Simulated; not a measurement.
# Se4Y4F4, PBE: a self-consistent calculation at fixed positions

Program: an electronic-structure code (development build), plane waves with its own PAW datasets. The cell is strained, with displaced atoms. It was generated, and needn't be a real material.

## Input

Lengths are in Å, energies in eV and positions fractional. Keys for the starting density, mixing and convergence are left out.

```yaml
crystal:
  lattice:
    - [10.092661, -0.008346, 0.005479]
    - [-0.005316, 6.460137, -0.000445]
    - [0.002255, -0.000288, 4.157891]
  atoms:
    - { symbol: Se, position: [0.412588, 0.212023, 0.247751] }
    - { symbol: Se, position: [0.575432, 0.753386, 0.736231] }
    - { symbol: Se, position: [0.917313, 0.248118, 0.283412] }
    - { symbol: Se, position: [0.092571, 0.744354, 0.714261] }
    - { symbol: "Y", position: [0.163343, 0.033628, 0.244957] }
    - { symbol: "Y", position: [0.838441, 0.973087, 0.756427] }
    - { symbol: "Y", position: [0.663545, 0.479626, 0.260725] }
    - { symbol: "Y", position: [0.335483, 0.543986, 0.759673] }
    - { symbol: F, position: [0.470808, 0.097062, 0.745617] }
    - { symbol: F, position: [0.537836, 0.90655, 0.265354] }
    - { symbol: F, position: [0.975539, 0.40662, 0.766695] }
    - { symbol: F, position: [0.038313, 0.597491, 0.22171] }
kpoints:
  mp_grid: { grid: [2, 3, 4], shift: [0.0, 0.5, 0.0] }
magnetization:
  spin_polarized: false
scf:
  occupations: { method: fermi_dirac, width: 0.0138 }
  lower_state_search: "off"
hamiltonian:
  pseudopotentials: { kind: paw }
  xc: pbe
basis:
  ecutwfc: 420
```

## Result

- Free energy: -40507.3285 eV per cell, -3375.6107 eV per atom (its zero depends on the PAW datasets)
- Energy extrapolated to zero smearing: -40507.3270 eV per cell
- Valence electrons: 136
- k-points at the start of the run: 14
- Spin: not polarised

Electrons near each atom are the smooth valence density's integral over a sphere (radii in Å: Se 1.40, Y 1.40, F 0.96). The spheres may overlap, only waves up to 11 Å⁻¹ are summed, and the values aren't ionic charges.

| Atom | Electrons |
|---|---|
| Se 1 | 14.96 |
| Se 2 | 15.07 |
| Se 3 | 15.04 |
| Se 4 | 15.05 |
| Y 5 | 8.81 |
| Y 6 | 8.76 |
| Y 7 | 8.75 |
| Y 8 | 8.78 |
| F 9 | 6.66 |
| F 10 | 6.66 |
| F 11 | 6.63 |
| F 12 | 6.64 |

Long-wave Fourier components of the smooth valence density, as its integral over the cell times exp(-iG·r), in electrons:

| h k l | d, Å | Re | Im |
|---|---|---|---|
| 1 0 0 | 10.093 | -0.37 | -2.21 |
| 0 1 0 | 6.460 | 3.47 | 1.31 |
| 1 -1 0 | 5.445 | -8.94 | 1.18 |
| 1 1 0 | 5.437 | -6.44 | -2.53 |
| 2 0 0 | 5.046 | 36.1 | -1.38 |
| 0 0 1 | 4.158 | -5.06 | 0.03 |
| 2 -1 0 | 3.980 | -43.7 | 3.85 |
| 2 1 0 | 3.974 | 46.5 | 3.33 |
| 1 0 1 | 3.846 | -0.32 | -2.05 |
| 1 0 -1 | 3.843 | -1.90 | -0.52 |
| 0 1 -1 | 3.497 | 36.9 | 1.97 |
| 0 1 1 | 3.496 | -39.8 | -4.33 |
| 3 0 0 | 3.364 | -2.45 | 0.15 |
| 1 -1 1 | 3.306 | -16.1 | -1.29 |

This state isn't known to be the ground state.
